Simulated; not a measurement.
# HgO2K2, r2SCAN: a self-consistent calculation at fixed positions

Program: an electronic-structure code (development build), plane waves with its own PAW datasets. The cell is a slab in vacuum. It was generated, and needn't be a real material.

## Input

Lengths are in Å, energies in eV and positions fractional. Keys for the starting density, mixing and convergence are left out.

```yaml
crystal:
  lattice:
    - [7.544432, 0.0, 0.0]
    - [-1.019762, -3.794119, 0.0]
    - [0.0, 0.0, 19.42740437]
  atoms:
    - { symbol: Hg, position: [0.072321, 0.033712, 0.49743045] }
    - { symbol: O, position: [0.820652, 0.918117, 0.52403861] }
    - { symbol: O, position: [0.333383, 0.171404, 0.47144845] }
    - { symbol: K, position: [0.459024, 0.748709, 0.56247372] }
    - { symbol: K, position: [0.684937, 0.339779, 0.43752628] }
kpoints:
  mp_grid: { grid: [3, 5, 1], shift: [0.0, 0.5, 0.0] }
magnetization:
  spin_polarized: false
scf:
  occupations: { method: fermi_dirac }
  lower_state_search: "off"
hamiltonian:
  pseudopotentials: { kind: paw }
  xc: r2scan
efield:
  axis: 3
  dipole_correction: true
basis:
  ecutwfc: 500
```

## Result

- Free energy: -18048.9877 eV per cell, -3609.7975 eV per atom (its zero depends on the PAW datasets)
- Energy extrapolated to zero smearing: -18048.9877 eV per cell
- Valence electrons: 50
- k-points at the start of the run: 8
- Spin: not polarised

Electrons near each atom are the smooth valence density's integral over a sphere (radii in Å: Hg 1.40, O 0.95, K 1.40). The spheres may overlap, only waves up to 11 Å⁻¹ are summed, and the values aren't ionic charges.

| Atom | Electrons |
|---|---|
| Hg 1 | 18.96 |
| O 2 | 5.63 |
| O 3 | 5.59 |
| K 4 | 7.83 |
| K 5 | 7.84 |

Long-wave Fourier components of the smooth valence density, as its integral over the cell times exp(-iG·r), in electrons:

| h k l | d, Å | Re | Im |
|---|---|---|---|
| 0 0 1 | 19.427 | -48.0 | -0.50 |
| 0 0 2 | 9.714 | 42.3 | 0.95 |
| 1 0 0 | 7.286 | 5.36 | -2.65 |
| 1 0 1 | 6.822 | -4.70 | 2.05 |
| 1 0 -1 | 6.822 | -7.47 | 3.88 |
| 0 0 3 | 6.476 | -34.2 | -1.31 |
| 1 0 2 | 5.829 | 5.83 | -2.28 |
| 1 0 -2 | 5.829 | 10.3 | -5.38 |
| 0 0 4 | 4.857 | 25.3 | 1.56 |
| 1 0 3 | 4.840 | -8.53 | 3.26 |
| 1 0 -3 | 4.840 | -12.9 | 6.70 |
| 1 0 4 | 4.041 | 12.2 | -4.72 |
| 1 0 -4 | 4.041 | 14.5 | -7.46 |
| 0 0 5 | 3.885 | -17.1 | -1.69 |

This state isn't known to be the ground state.
